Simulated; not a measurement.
# Yb2Au4, r2SCAN: a self-consistent calculation at fixed positions

Program: an electronic-structure code (development build), plane waves with its own PAW datasets. The cell is a known structure type with other elements put in, at an estimated volume. It was generated, and needn't be a real material.

## Input

Lengths are in Å, energies in eV and positions fractional. Keys for the starting density, mixing and convergence are left out.

```yaml
crystal:
  lattice:
    - [-2.308056, 3.569246, 4.050854]
    - [4.616112, 0.0, 0.0]
    - [2.308056, 3.569246, -4.050854]
  atoms:
    - { symbol: Yb, position: [0.79, 0.54, 0.71] }
    - { symbol: Yb, position: [0.21, 0.46, 0.29] }
    - { symbol: Au, position: [0.23, 0.17, 0.89] }
    - { symbol: Au, position: [0.61, 0.17, 0.27] }
    - { symbol: Au, position: [0.77, 0.83, 0.11] }
    - { symbol: Au, position: [0.39, 0.83, 0.73] }
kpoints:
  mp_grid: { grid: [4, 5, 4], shift: [0.5, 0.0, 0.5] }
magnetization:
  spin_polarized: false
scf:
  occupations: { method: fermi_dirac }
  lower_state_search: standard
hamiltonian:
  pseudopotentials: { kind: paw }
  xc: r2scan
basis:
  ecutwfc: 500
```

## Result

- Free energy: -80270.2957 eV per cell, -13378.3826 eV per atom (its zero depends on the PAW datasets)
- Energy extrapolated to zero smearing: -80270.1794 eV per cell
- Valence electrons: 124
- k-points at the start of the run: 26
- Spin: not polarised

Electrons near each atom are the smooth valence density's integral over a sphere (radii in Å: Yb 1.40, Au 1.40). The spheres may overlap, only waves up to 11 Å⁻¹ are summed, and the values aren't ionic charges.

| Atom | Electrons |
|---|---|
| Yb 1 | 21.94 |
| Yb 2 | 21.94 |
| Au 3 | 17.99 |
| Au 4 | 17.99 |
| Au 5 | 17.99 |
| Au 6 | 17.99 |

Long-wave Fourier components of the smooth valence density, as the integral over the cell of the density times exp(-iG·r), in electrons:

| h k l | d, Å | Re | Im |
|---|---|---|---|
| 0 0 1 | 5.356 | 10.6 | 0.00 |
| 1 0 0 | 5.356 | -10.6 | 0.00 |
| 1 0 -1 | 4.051 | 2.31 | 0.00 |
| 0 1 0 | 4.011 | -8.87 | 0.00 |
| 1 -1 -1 | 4.011 | -8.87 | 0.00 |
| 1 0 1 | 3.569 | 3.26 | 0.00 |
| 0 1 -1 | 2.801 | 28.8 | 0.00 |
| 1 1 0 | 2.801 | -28.8 | 0.00 |
| 1 -1 -2 | 2.801 | 28.8 | 0.00 |
| 2 -1 -1 | 2.801 | -28.8 | 0.00 |
| 0 0 2 | 2.678 | -43.3 | 0.00 |
| 2 0 0 | 2.678 | -43.3 | 0.00 |
| 0 1 2 | 2.666 | 44.3 | 0.00 |
| 1 1 1 | 2.666 | 44.3 | 0.00 |

This state isn't known to be the ground state.
